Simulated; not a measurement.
# F6CdTi, PBE: a self-consistent calculation at fixed positions

Program: an electronic-structure code (development build), plane waves with its own PAW datasets. The cell is strained, with displaced atoms. It was generated, and needn't be a real material.

## Input

Lengths are in Å, energies in eV and positions fractional. Keys for the starting density, mixing and convergence are left out.

```yaml
crystal:
  lattice:
    - [5.509311, -0.038538, 0.04817]
    - [-2.788031, 4.573877, -0.029657]
    - [-2.723272, 1.531795, 4.783696]
  atoms:
    - { symbol: F, position: [0.402489, 0.983334, 0.193097] }
    - { symbol: F, position: [0.033579, 0.228838, 0.185677] }
    - { symbol: F, position: [0.779175, 0.628602, 0.197964] }
    - { symbol: F, position: [0.598689, 0.039115, 0.76636] }
    - { symbol: F, position: [0.960252, 0.752659, 0.803562] }
    - { symbol: F, position: [0.187907, 0.328078, 0.81911] }
    - { symbol: Cd, position: [0.979617, 0.971648, 0.046157] }
    - { symbol: Ti, position: [0.506044, 0.479936, 0.516348] }
kpoints:
  mp_grid: { grid: [4, 4, 4], shift: [0.0, 0.0, 0.0] }
magnetization:
  spin_polarized: false
scf:
  occupations: { method: cold, width: 0.0118 }
  lower_state_search: "off"
hamiltonian:
  pseudopotentials: { kind: paw }
  xc: pbe
basis:
  ecutwfc: 420
```

## Result

- Free energy: -15596.3053 eV per cell, -1949.5382 eV per atom (its zero depends on the PAW datasets)
- Energy extrapolated to zero smearing: -15596.3052 eV per cell
- Valence electrons: 74
- k-points at the start of the run: 36
- Spin: not polarised

Electrons near each atom are the smooth valence density's integral over a sphere (radii in Å: F 0.96, Cd 1.40, Ti 1.40). The spheres may overlap, only waves up to 11 Å⁻¹ are summed, and the values aren't ionic charges.

| Atom | Electrons |
|---|---|
| F 1 | 6.64 |
| F 2 | 6.82 |
| F 3 | 6.97 |
| F 4 | 6.65 |
| F 5 | 6.61 |
| F 6 | 6.72 |
| Cd 7 | 21.13 |
| Ti 8 | 9.97 |

Long-wave Fourier components of the smooth valence density, as the integral over the cell of the density times exp(-iG·r), in electrons:

| h k l | d, Å | Re | Im |
|---|---|---|---|
| 0 0 1 | 4.809 | 19.2 | -3.48 |
| 1 -1 -1 | 4.485 | 11.9 | 5.14 |
| 1 0 0 | 4.473 | 12.7 | 3.02 |
| 0 1 0 | 4.346 | 13.2 | -0.12 |
| 1 -1 0 | 3.993 | 23.6 | -3.28 |
| 1 0 -1 | 3.904 | 24.2 | 4.45 |
| 0 1 1 | 3.847 | 23.6 | -1.74 |
| 1 0 1 | 2.877 | 23.7 | -3.47 |
| 1 -1 -2 | 2.849 | 20.4 | 5.88 |
| 0 1 -1 | 2.830 | 18.7 | 5.62 |
| 2 -1 -1 | 2.754 | 4.41 | 4.69 |
| 1 -2 -1 | 2.675 | 8.67 | 0.80 |
| 1 1 0 | 2.643 | 0.12 | 2.35 |
| 1 -1 1 | 2.483 | 3.86 | -3.03 |

This state isn't known to be the ground state.
